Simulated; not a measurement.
# C8Ca4, PBE: a self-consistent calculation at fixed positions

Program: an electronic-structure code (development build), plane waves with its own PAW datasets. The cell is strained, with displaced atoms. It was generated, and needn't be a real material.

## Input

Lengths are in Å, energies in eV and positions fractional. Keys for the starting density, mixing and convergence are left out.

```yaml
crystal:
  lattice:
    - [4.29262104, 6.02369149, -0.00628194]
    - [4.20519791, -5.97634868, -0.02387943]
    - [0.18883581, 0.23162423, -3.91904184]
  atoms:
    - { symbol: C, position: [0.31222025, 0.05669537, 0.80104417] }
    - { symbol: C, position: [0.68226858, 0.94053269, 0.19105198] }
    - { symbol: Ca, position: [0.51394153, 0.2253897, 0.27715829] }
    - { symbol: Ca, position: [0.47493356, 0.7646864, 0.72450777] }
    - { symbol: Ca, position: [0.99567549, 0.76615944, 0.22839415] }
    - { symbol: Ca, position: [0.01813281, 0.23525152, 0.80475482] }
    - { symbol: C, position: [0.19519306, 0.9404994, 0.66745045] }
    - { symbol: C, position: [0.81670502, 0.05751229, 0.30850849] }
    - { symbol: C, position: [0.75817104, 0.43435359, 0.69262544] }
    - { symbol: C, position: [0.25126864, 0.57586471, 0.3344493] }
    - { symbol: C, position: [0.7495639, 0.57426551, 0.80011747] }
    - { symbol: C, position: [0.24648765, 0.4199078, 0.19106125] }
kpoints:
  mp_grid: { grid: [3, 3, 5], shift: [0.5, 0.0, 0.0] }
magnetization:
  spin_polarized: false
scf:
  occupations: { method: fermi_dirac }
  lower_state_search: "off"
hamiltonian:
  pseudopotentials: { kind: paw }
  xc: pbe
basis:
  ecutwfc: 420
```

## Result

- Free energy: -9271.8531 eV per cell, -772.6544 eV per atom (its zero depends on the PAW datasets)
- Energy extrapolated to zero smearing: -9271.8531 eV per cell
- Valence electrons: 72
- k-points at the start of the run: 23
- Spin: not polarised

Electrons near each atom are the smooth valence density's integral over a sphere (radii in Å: C 1.06, Ca 1.40). The spheres may overlap, only waves up to 11 Å⁻¹ are summed, and the values aren't ionic charges.

| Atom | Electrons |
|---|---|
| C 1 | 4.56 |
| C 2 | 4.40 |
| Ca 3 | 8.40 |
| Ca 4 | 8.44 |
| Ca 5 | 8.41 |
| Ca 6 | 8.44 |
| C 7 | 4.56 |
| C 8 | 4.41 |
| C 9 | 4.57 |
| C 10 | 4.23 |
| C 11 | 4.57 |
| C 12 | 4.22 |

Long-wave Fourier components of the smooth valence density, as its integral over the cell times exp(-iG·r), in electrons:

| h k l | d, Å | Re | Im |
|---|---|---|---|
| 1 0 0 | 6.957 | 0.13 | -1.44 |
| 0 1 0 | 6.893 | 4.36 | 0.26 |
| 1 -1 0 | 5.990 | -1.41 | -0.17 |
| 1 1 0 | 4.243 | -0.17 | -0.64 |
| 0 0 1 | 3.919 | -0.15 | -0.09 |
| 2 -1 0 | 3.627 | 7.47 | 0.12 |
| 1 -2 0 | 3.599 | -0.77 | 0.47 |
| 1 0 1 | 3.530 | 4.64 | 0.23 |
| 2 0 0 | 3.479 | 5.66 | 0.14 |
| 0 2 0 | 3.446 | -10.0 | -0.64 |
| 0 1 1 | 3.419 | -0.37 | -2.62 |
| 0 1 -1 | 3.394 | 0.49 | -0.68 |
| 1 -1 1 | 3.369 | -1.48 | 1.63 |
| 1 0 -1 | 3.309 | 1.56 | 1.00 |

This state isn't known to be the ground state.
